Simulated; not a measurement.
# H2Br2, a composed functional: a self-consistent calculation at fixed positions

Program: an electronic-structure code (development build), plane waves with its own PAW datasets. The cell is strained, with displaced atoms. It was generated, and needn't be a real material.

## Input

Lengths are in Å, energies in eV and positions fractional. Keys for the starting density, mixing and convergence are left out.

```yaml
crystal:
  lattice:
    - [-5.534314, 2.768997, 3.071317]
    - [2.745251, 0.019321, 3.013204]
    - [2.807068, 2.889179, -0.038664]
  atoms:
    - { symbol: H, position: [0.001664, 0.016316, 0.018818] }
    - { symbol: H, position: [0.498602, 0.506506, 0.510064] }
    - { symbol: Br, position: [0.253247, 0.823147, 0.69904] }
    - { symbol: Br, position: [0.74621, 0.261683, 0.263755] }
kpoints:
  mp_grid: { grid: [3, 5, 5], shift: [0.5, 0.5, 0.0] }
magnetization:
  spin_polarized: false
scf:
  occupations: { method: fermi_dirac }
  lower_state_search: "off"
hamiltonian:
  pseudopotentials: { kind: paw }
  xc:
    exchange: { pbe: { weight: 1.0, kappa: 1.257, mu: 0.2705 } }
    correlation: lyp
basis:
  ecutwfc: 420
```

## Result

- Free energy: -5660.1538 eV per cell, -1415.0385 eV per atom (its zero depends on the PAW datasets)
- Energy extrapolated to zero smearing: -5660.1256 eV per cell
- Valence electrons: 16
- k-points at the start of the run: 38
- Spin: not polarised

Electrons near each atom are the smooth valence density's integral over a sphere (radii in Å: H 0.66, Br 1.40). The spheres may overlap, only waves up to 11 Å⁻¹ are summed, and the values aren't ionic charges.

| Atom | Electrons |
|---|---|
| H 1 | 0.37 |
| H 2 | 0.37 |
| Br 3 | 5.77 |
| Br 4 | 5.78 |

Long-wave Fourier components of the smooth valence density, as its integral over the cell times exp(-iG·r), in electrons:

| h k l | d, Å | Re | Im |
|---|---|---|---|
| 1 0 0 | 6.612 | -0.26 | -0.01 |
| 0 1 0 | 3.591 | 1.36 | -0.42 |
| 0 0 1 | 3.489 | -1.45 | -0.21 |
| 1 0 -1 | 3.386 | -5.47 | 0.89 |
| 1 -1 -1 | 3.381 | 0.22 | 0.07 |
| 0 1 1 | 3.326 | -5.48 | 0.80 |
| 2 0 0 | 3.306 | -5.48 | -0.03 |
| 1 -1 0 | 3.290 | -5.10 | -1.66 |
| 1 1 0 | 3.037 | 6.33 | -1.51 |
| 1 0 1 | 2.853 | 5.89 | 0.48 |
| 2 -1 -1 | 2.771 | 5.61 | 0.87 |
| 2 0 -1 | 2.692 | 1.10 | -0.13 |
| 1 1 1 | 2.681 | 0.04 | -0.06 |
| 2 -1 0 | 2.557 | -0.58 | -0.15 |

This state isn't known to be the ground state.
